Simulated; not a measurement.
# CdHgO2, a composed functional: a self-consistent calculation at fixed positions

Program: an electronic-structure code (development build), plane waves with its own PAW datasets. The cell is strained, with displaced atoms. It was generated, and needn't be a real material.

## Input

Lengths are in Å, energies in eV and positions fractional. Keys for the starting density, mixing and convergence are left out.

```yaml
crystal:
  lattice:
    - [2.957796, 1.738584, -0.008873]
    - [2.925758, -1.683521, 0.006528]
    - [0.130455, 0.027408, -5.833199]
  atoms:
    - { symbol: Cd, position: [0.013162, 0.010224, 0.962464] }
    - { symbol: Hg, position: [0.622875, 0.409691, 0.463084] }
    - { symbol: O, position: [0.280785, 0.385708, 0.215296] }
    - { symbol: O, position: [0.649012, 0.592906, 0.768931] }
kpoints:
  mp_grid: { grid: [6, 6, 3], shift: [0.5, 0.5, 0.5] }
magnetization:
  spin_polarized: false
scf:
  occupations: { method: methfessel_paxton, width: 0.116 }
  lower_state_search: "off"
hamiltonian:
  pseudopotentials: { kind: paw }
  xc: { exchange: { rpw86: 0.74, slater: 0.26 }, correlation: pbe }
basis:
  ecutwfc: 420
```

## Result

- Free energy: -23142.7475 eV per cell, -5785.6869 eV per atom (its zero depends on the PAW datasets)
- Energy extrapolated to zero smearing: -23142.7475 eV per cell
- Valence electrons: 52
- k-points at the start of the run: 54
- Spin: not polarised

Electrons near each atom are the smooth valence density's integral over a sphere (radii in Å: Cd 1.40, Hg 1.40, O 0.95). The spheres may overlap, only waves up to 11 Å⁻¹ are summed, and the values aren't ionic charges.

| Atom | Electrons |
|---|---|
| Cd 1 | 18.77 |
| Hg 2 | 19.01 |
| O 3 | 5.63 |
| O 4 | 5.70 |

Long-wave Fourier components of the smooth valence density, as its integral over the cell times exp(-iG·r), in electrons:

| h k l | d, Å | Re | Im |
|---|---|---|---|
| 0 0 1 | 5.833 | 2.20 | 0.23 |
| 1 0 0 | 2.982 | 1.02 | 6.72 |
| 1 1 0 | 2.941 | 23.1 | -4.98 |
| 0 1 0 | 2.934 | -4.02 | -7.86 |
| 0 0 2 | 2.917 | 14.4 | 10.6 |
| 1 0 1 | 2.676 | 14.2 | -6.05 |
| 1 1 1 | 2.650 | 8.18 | 3.28 |
| 1 0 -1 | 2.634 | 24.2 | -12.0 |
| 0 1 1 | 2.625 | 13.8 | 9.26 |
| 0 1 -1 | 2.617 | 25.7 | 0.10 |
| 1 1 -1 | 2.602 | -6.33 | -1.81 |
| 1 0 2 | 2.105 | 1.48 | 6.51 |
| 1 1 2 | 2.095 | 20.8 | 6.66 |
| 0 1 2 | 2.072 | 8.04 | -2.78 |

This state isn't known to be the ground state.
